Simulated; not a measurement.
# Si2Zr6, r2SCAN: a self-consistent calculation at fixed positions

Program: an electronic-structure code (development build), plane waves with its own PAW datasets. The cell is a known structure type with other elements put in, at an estimated volume. It was generated, and needn't be a real material.

## Input

Lengths are in Å, energies in eV and positions fractional. Keys for the starting density, mixing and convergence are left out.

```yaml
crystal:
  lattice:
    - [5.311142, 0.0, 0.0]
    - [0.0, 5.311142, 0.0]
    - [0.0, 0.0, 5.311142]
  atoms:
    - { symbol: Si, position: [0.0, 0.0, 0.0] }
    - { symbol: Si, position: [0.5, 0.5, 0.5] }
    - { symbol: Zr, position: [0.25, 0.0, 0.5] }
    - { symbol: Zr, position: [0.5, 0.75, 0.0] }
    - { symbol: Zr, position: [0.75, 0.0, 0.5] }
    - { symbol: Zr, position: [0.5, 0.25, 0.0] }
    - { symbol: Zr, position: [0.0, 0.5, 0.75] }
    - { symbol: Zr, position: [0.0, 0.5, 0.25] }
kpoints:
  mp_grid: { grid: [4, 4, 4], shift: [0.5, 0.5, 0.5] }
magnetization:
  spin_polarized: false
scf:
  occupations: { method: cold, width: 0.1903 }
  lower_state_search: "off"
hamiltonian:
  pseudopotentials: { kind: paw }
  xc: r2scan
basis:
  ecutwfc: 500
```

## Result

- Free energy: -26450.8597 eV per cell, -3306.3575 eV per atom (its zero depends on the PAW datasets)
- Energy extrapolated to zero smearing: -26450.8471 eV per cell
- Valence electrons: 80
- k-points at the start of the run: 4
- Spin: not polarised

Electrons near each atom are the smooth valence density's integral over a sphere (radii in Å: Si 1.40, Zr 1.40). The spheres may overlap, only waves up to 11 Å⁻¹ are summed, and the values aren't ionic charges.

| Atom | Electrons |
|---|---|
| Si 1 | 3.42 |
| Si 2 | 3.42 |
| Zr 3 | 10.31 |
| Zr 4 | 10.31 |
| Zr 5 | 10.31 |
| Zr 6 | 10.31 |
| Zr 7 | 10.31 |
| Zr 8 | 10.31 |

Long-wave Fourier components of the smooth valence density, as the integral over the cell of the density times exp(-iG·r), in electrons:

| h k l | d, Å | Re | Im |
|---|---|---|---|
| 0 1 1 | 3.756 | -11.4 | 0.00 |
| 0 1 -1 | 3.756 | -11.4 | 0.00 |
| 1 0 1 | 3.756 | -11.4 | 0.00 |
| 1 0 -1 | 3.756 | -11.4 | 0.00 |
| 1 1 0 | 3.756 | -11.4 | 0.00 |
| 1 -1 0 | 3.756 | -11.4 | 0.00 |
| 0 0 2 | 2.656 | 11.7 | 0.00 |
| 0 2 0 | 2.656 | 11.7 | 0.00 |
| 2 0 0 | 2.656 | 11.7 | 0.00 |
| 0 1 2 | 2.375 | 17.1 | 0.00 |
| 0 1 -2 | 2.375 | 17.1 | 0.00 |
| 0 2 1 | 2.375 | -17.1 | 0.00 |
| 0 2 -1 | 2.375 | -17.1 | 0.00 |
| 1 0 2 | 2.375 | -17.1 | 0.00 |

This state isn't known to be the ground state.
